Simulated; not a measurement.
# Er2Te6, PBE: a self-consistent calculation at fixed positions

Program: an electronic-structure code (development build), plane waves with its own PAW datasets. The cell is strained, with displaced atoms. It was generated, and needn't be a real material.

## Input

Lengths are in Å, energies in eV and positions fractional. Keys for the starting density, mixing and convergence are left out.

```yaml
crystal:
  lattice:
    - [4.336249, 9.1e-05, 0.000232]
    - [2.167856, -12.793715, -0.037357]
    - [-0.000232, -0.012687, -4.31567]
  atoms:
    - { symbol: Er, position: [0.333494, 0.341121, 0.267918] }
    - { symbol: Er, position: [0.665411, 0.658868, 0.742657] }
    - { symbol: Te, position: [0.199566, 0.586992, 0.260368] }
    - { symbol: Te, position: [0.762917, 0.41599, 0.722446] }
    - { symbol: Te, position: [0.927582, 0.150098, 0.244874] }
    - { symbol: Te, position: [0.059166, 0.857887, 0.737274] }
    - { symbol: Te, position: [0.413042, 0.141553, 0.754757] }
    - { symbol: Te, position: [0.560607, 0.857136, 0.262294] }
kpoints:
  mp_grid: { grid: [4, 2, 4], shift: [0.5, 0.5, 0.0] }
magnetization:
  spin_polarized: false
scf:
  occupations: { method: fermi_dirac }
  lower_state_search: "off"
hamiltonian:
  pseudopotentials: { kind: paw }
  xc: pbe
basis:
  ecutwfc: 420
```

## Result

- Free energy: -66058.2766 eV per cell, -8257.2846 eV per atom (its zero depends on the PAW datasets)
- Energy extrapolated to zero smearing: -66057.6963 eV per cell
- Valence electrons: 140
- k-points at the start of the run: 16
- Spin: not polarised

Electrons near each atom are the smooth valence density's integral over a sphere (radii in Å: Er 1.40, Te 1.40). The spheres may overlap, only waves up to 11 Å⁻¹ are summed, and the values aren't ionic charges.

| Atom | Electrons |
|---|---|
| Er 1 | 19.95 |
| Er 2 | 19.93 |
| Te 3 | 14.16 |
| Te 4 | 14.17 |
| Te 5 | 14.05 |
| Te 6 | 14.04 |
| Te 7 | 14.03 |
| Te 8 | 14.04 |

Long-wave Fourier components of the smooth valence density, as its integral over the cell times exp(-iG·r), in electrons:

| h k l | d, Å | Re | Im |
|---|---|---|---|
| 0 1 0 | 12.794 | -11.6 | -0.14 |
| 0 2 0 | 6.397 | -16.1 | 0.07 |
| 0 0 1 | 4.316 | -6.81 | -0.07 |
| 1 0 0 | 4.275 | -12.2 | -0.34 |
| 1 1 0 | 4.275 | -8.49 | -0.71 |
| 0 3 0 | 4.264 | -7.79 | 1.37 |
| 0 1 1 | 4.096 | -13.8 | 0.09 |
| 0 1 -1 | 4.082 | 20.2 | -0.92 |
| 1 -1 0 | 3.865 | 18.7 | -1.86 |
| 1 2 0 | 3.865 | 13.6 | -2.15 |
| 0 2 1 | 3.587 | 10.6 | -2.79 |
| 0 2 -1 | 3.568 | -10.5 | -5.71 |
| 1 -2 0 | 3.308 | 1.59 | 2.40 |
| 1 3 0 | 3.308 | -1.10 | 3.38 |

This state isn't known to be the ground state.
